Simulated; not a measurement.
# Be2Si, r2SCAN: a self-consistent calculation at fixed positions

Program: an electronic-structure code (development build), plane waves with its own PAW datasets. The cell is a known structure type with other elements put in, then strained and with its atoms displaced. It was generated, and needn't be a real material.

## Input

Lengths are in Å, energies in eV and positions fractional. Keys for the starting density, mixing and convergence are left out.

```yaml
crystal:
  lattice:
    - [-0.013463, 2.721588, 2.711004]
    - [2.670032, -0.016748, 2.714289]
    - [2.649225, 2.704067, 0.004059]
  atoms:
    - { symbol: Be, position: [0.25291, 0.24629, 0.251638] }
    - { symbol: Be, position: [0.738899, 0.747514, 0.771083] }
    - { symbol: Si, position: [0.004696, 2.3e-05, 0.00317] }
kpoints:
  mp_grid: { grid: [6, 6, 6], shift: [0.5, 0.5, 0.0] }
magnetization:
  spin_polarized: false
scf:
  occupations: { method: fermi_dirac, width: 0.0167 }
  lower_state_search: "off"
hamiltonian:
  pseudopotentials: { kind: paw }
  xc: r2scan
basis:
  ecutwfc: 500
```

## Result

- Free energy: -824.9340 eV per cell, -274.9780 eV per atom (its zero depends on the PAW datasets)
- Energy extrapolated to zero smearing: -824.9336 eV per cell
- Valence electrons: 8
- k-points at the start of the run: 108
- Spin: not polarised

Electrons near each atom are the smooth valence density's integral over a sphere (radii in Å: Be 1.31, Si 1.40). The spheres may overlap, only waves up to 11 Å⁻¹ are summed, and the values aren't ionic charges.

| Atom | Electrons |
|---|---|
| Be 1 | 1.89 |
| Be 2 | 1.89 |
| Si 3 | 3.66 |

Long-wave Fourier components of the smooth valence density, as its integral over the cell times exp(-iG·r), in electrons:

| h k l | d, Å | Re | Im |
|---|---|---|---|
| 0 1 0 | 3.132 | 1.26 | 0.00 |
| 1 0 0 | 3.127 | 1.19 | -0.05 |
| 1 1 1 | 3.107 | 1.19 | -0.06 |
| 0 0 1 | 3.100 | 1.29 | -0.02 |
| 1 0 1 | 2.721 | 0.04 | -0.01 |
| 1 1 0 | 2.711 | 0.05 | -0.07 |
| 0 1 1 | 2.666 | 0.04 | 0.03 |
| 2 1 1 | 1.921 | -0.11 | 0.01 |
| 0 1 -1 | 1.920 | -0.08 | 0.00 |
| 1 -1 0 | 1.917 | -0.10 | 0.00 |
| 1 2 1 | 1.903 | -0.12 | 0.01 |
| 1 0 -1 | 1.898 | -0.12 | 0.00 |
| 1 1 2 | 1.892 | -0.13 | 0.01 |
| 1 -1 1 | 1.643 | -0.25 | 0.01 |

This state isn't known to be the ground state.
